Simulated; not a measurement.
# PbPd2Y, HSE06: a self-consistent calculation at fixed positions

Program: an electronic-structure code (development build), plane waves with its own PAW datasets. The cell is strained, with displaced atoms. It was generated, and needn't be a real material.

## Input

Lengths are in Å, energies in eV and positions fractional. Keys for the starting density, mixing and convergence are left out.

```yaml
crystal:
  lattice:
    - [-0.006058, 3.471917, 3.46308]
    - [3.461101, 0.001209, 3.455812]
    - [3.466911, 3.470459, -0.0046]
  atoms:
    - { symbol: Pb, position: [0.988986, 0.984504, 0.010824] }
    - { symbol: Pd, position: [0.239762, 0.269861, 0.256002] }
    - { symbol: Pd, position: [0.731058, 0.76404, 0.753726] }
    - { symbol: "Y", position: [0.503333, 0.508731, 0.484065] }
kpoints:
  mp_grid: { grid: [3, 3, 3], shift: [0, 0, 0] }
magnetization:
  spin_polarized: false
scf:
  occupations: { method: fermi_dirac }
hamiltonian:
  pseudopotentials: { kind: paw }
  xc: hse06
basis:
  ecutwfc: 420
```

## Result

The hybrid ran on the mesh above. Its free energy and density were then corrected to a 5×5×5 mesh, by adding the change that a PBE run showed between the two meshes.

- Free energy: -29715.1349 eV per cell, -7428.7837 eV per atom (its zero depends on the PAW datasets)
- Valence electrons: 61
- k-points at the start of the run: 14
- Spin: not polarised

Electrons near each atom are the smooth valence density's integral over a sphere (radii in Å: Pb 1.40, Pd 1.40, Y 1.40). The spheres may overlap, only waves up to 11 Å⁻¹ are summed, and the values aren't ionic charges.

| Atom | Electrons |
|---|---|
| Pb 1 | 12.10 |
| Pd 2 | 17.32 |
| Pd 3 | 17.31 |
| Y 4 | 8.80 |

Long-wave Fourier components of the smooth valence density, as the integral over the cell of the density times exp(-iG·r), in electrons:

| h k l | d, Å | Re | Im |
|---|---|---|---|
| 1 0 0 | 4.008 | 1.96 | 0.75 |
| 0 0 1 | 4.006 | 2.57 | -1.34 |
| 1 1 1 | 3.999 | 4.19 | 0.70 |
| 0 1 0 | 3.997 | 2.20 | 1.35 |
| 1 0 1 | 3.471 | -11.3 | -1.10 |
| 0 1 1 | 3.467 | -11.1 | 4.10 |
| 1 1 0 | 3.462 | -11.4 | 1.35 |
| 1 0 -1 | 2.454 | 29.0 | 2.69 |
| 1 -1 0 | 2.453 | 28.8 | 3.80 |
| 1 1 2 | 2.453 | 29.1 | -0.81 |
| 2 1 1 | 2.452 | 29.0 | 1.88 |
| 0 1 -1 | 2.450 | 28.9 | -1.13 |
| 1 2 1 | 2.446 | 28.7 | -1.92 |
| 2 0 1 | 2.093 | 2.47 | 0.28 |

This state isn't known to be the ground state.
